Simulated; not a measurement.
# Fe2O4Rb2, PBE with spin-orbit coupling: a self-consistent calculation at fixed positions

Program: an electronic-structure code (development build), plane waves with its own PAW datasets. The cell is a known structure type with other elements put in, at an estimated volume. It was generated, and needn't be a real material.

## Input

Lengths are in Å, energies in eV and positions fractional. Keys for the starting density, mixing and convergence are left out.

```yaml
crystal:
  lattice:
    - [4.708016, 0.0, 0.0]
    - [2.354008, -5.919493, 0.0]
    - [0.0, 0.0, -5.348228]
  atoms:
    - { symbol: Fe, position: [0.0, 0.0, 0.75], spin: 4, spin_axis: [0.0, 0.0, -1.0] }
    - { symbol: Fe, position: [0.0, 0.0, 0.25], spin: 4, spin_axis: [0.0, 0.0, -1.0] }
    - { symbol: O, position: [0.104, 0.792, 0.0] }
    - { symbol: O, position: [0.896, 0.208, 0.5] }
    - { symbol: O, position: [0.896, 0.208, 0.0] }
    - { symbol: O, position: [0.104, 0.792, 0.5] }
    - { symbol: Rb, position: [0.308, 0.384, 0.75] }
    - { symbol: Rb, position: [0.692, 0.616, 0.25] }
kpoints:
  mp_grid: { grid: [4, 3, 4], shift: [0.0, 0.5, 0.0] }
magnetization:
  noncollinear: true
  spin_orbit: true
scf:
  occupations: { method: fermi_dirac }
hamiltonian:
  pseudopotentials: { kind: paw_fr }
  xc: pbe
basis:
  ecutwfc: 420
```

## Result

- Free energy: -17768.5012 eV per cell, -2221.0627 eV per atom (its zero depends on the PAW datasets)
- Energy extrapolated to zero smearing: -17768.4967 eV per cell
- Valence electrons: 74
- k-points at the start of the run: 48 (the crystal's symmetry wasn't imposed)
- Spin: spinor wavefunctions
- Total spin moment of the cell: about (0.0, 0.0, 0.0) μB

Electrons near each atom are the smooth valence density's integral over a sphere (radii in Å: Fe 1.40, O 0.95, Rb 1.40). The spheres may overlap, only waves up to 11 Å⁻¹ are summed, and the values aren't ionic charges. The spin moments are the program's own, under a smooth weight round each atom that overlaps its neighbours', so an atom can show some of a neighbour's spin and they needn't add up to the total.

| Atom | Electrons | Spin moment (x, y, z), μB |
|---|---|---|
| Fe 1 | 17.03 | 0.00, 2.36, 0.00 |
| Fe 2 | 17.03 | 0.00, -2.36, 0.00 |
| O 3 | 5.71 | 0.00, 0.00, 0.00 |
| O 4 | 5.71 | 0.00, 0.00, 0.00 |
| O 5 | 5.71 | 0.00, 0.00, 0.00 |
| O 6 | 5.71 | 0.00, 0.00, 0.00 |
| Rb 7 | 7.50 | 0.00, 0.00, 0.00 |
| Rb 8 | 7.50 | 0.00, 0.00, 0.00 |

Long-wave Fourier components of the smooth valence density, as its integral over the cell times exp(-iG·r), in electrons:

| h k l | d, Å | Re | Im |
|---|---|---|---|
| 0 1 0 | 5.920 | 24.1 | 0.00 |
| 1 0 0 | 4.375 | 39.1 | 0.00 |
| 1 1 0 | 4.375 | 39.1 | 0.00 |
| 0 1 1 | 3.968 | 7.48 | 0.00 |
| 0 1 -1 | 3.968 | -7.48 | 0.00 |
| 1 0 1 | 3.386 | 9.06 | 0.00 |
| 1 0 -1 | 3.386 | -9.06 | 0.00 |
| 1 1 1 | 3.386 | -9.06 | 0.00 |
| 1 1 -1 | 3.386 | 9.06 | 0.00 |
| 1 2 0 | 3.024 | 23.1 | 0.00 |
| 1 -1 0 | 3.024 | 23.1 | 0.00 |
| 0 2 0 | 2.960 | 7.88 | 0.00 |
| 0 0 2 | 2.674 | -11.6 | 0.00 |
| 1 2 1 | 2.633 | 3.22 | 0.00 |

This state isn't known to be the ground state.
